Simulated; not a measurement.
# AuF3Cs, PBE: a self-consistent calculation at fixed positions

Program: an electronic-structure code (development build), plane waves with its own PAW datasets. The cell is a known structure type with other elements put in, at an estimated volume. It was generated, and needn't be a real material.

## Input

Lengths are in Å, energies in eV and positions fractional. Keys for the starting density, mixing and convergence are left out.

```yaml
crystal:
  lattice:
    - [4.775316, 0.0, 0.0]
    - [0.0, 4.775316, 0.0]
    - [0.0, 0.0, 4.775316]
  atoms:
    - { symbol: Au, position: [0.5, 0.5, 0.5] }
    - { symbol: F, position: [0.0, 0.5, 0.5] }
    - { symbol: F, position: [0.5, 0.0, 0.5] }
    - { symbol: F, position: [0.5, 0.5, 0.0] }
    - { symbol: Cs, position: [0.0, 0.0, 0.0] }
kpoints:
  mp_grid: { grid: [4, 4, 4], shift: [0.0, 0.0, 0.0] }
magnetization:
  spin_polarized: false
scf:
  occupations: { method: gaussian, width: 0.0758 }
  lower_state_search: "off"
hamiltonian:
  pseudopotentials: { kind: paw }
  xc: pbe
basis:
  ecutwfc: 420
```

## Result

- Free energy: -21244.7778 eV per cell, -4248.9556 eV per atom (its zero depends on the PAW datasets)
- Energy extrapolated to zero smearing: -21244.7746 eV per cell
- Valence electrons: 49
- k-points at the start of the run: 10
- Spin: not polarised

Electrons near each atom are the smooth valence density's integral over a sphere (radii in Å: Au 1.40, F 0.96, Cs 1.40). The spheres may overlap, only waves up to 11 Å⁻¹ are summed, and the values aren't ionic charges.

| Atom | Electrons |
|---|---|
| Au 1 | 17.35 |
| F 2 | 6.59 |
| F 3 | 6.59 |
| F 4 | 6.59 |
| Cs 5 | 6.68 |

Long-wave Fourier components of the smooth valence density, as its integral over the cell times exp(-iG·r), in electrons:

| h k l | d, Å | Re | Im |
|---|---|---|---|
| 0 0 1 | 4.775 | -16.1 | 0.00 |
| 0 1 0 | 4.775 | -16.1 | 0.00 |
| 1 0 0 | 4.775 | -16.1 | 0.00 |
| 0 1 1 | 3.377 | 10.6 | 0.00 |
| 0 1 -1 | 3.377 | 10.6 | 0.00 |
| 1 0 1 | 3.377 | 10.6 | 0.00 |
| 1 0 -1 | 3.377 | 10.6 | 0.00 |
| 1 1 0 | 3.377 | 10.6 | 0.00 |
| 1 -1 0 | 3.377 | 10.6 | 0.00 |
| 1 1 1 | 2.757 | 7.31 | 0.00 |
| 1 1 -1 | 2.757 | 7.31 | 0.00 |
| 1 -1 1 | 2.757 | 7.31 | 0.00 |
| 1 -1 -1 | 2.757 | 7.31 | 0.00 |
| 0 0 2 | 2.388 | 24.9 | 0.00 |

This state isn't known to be the ground state.
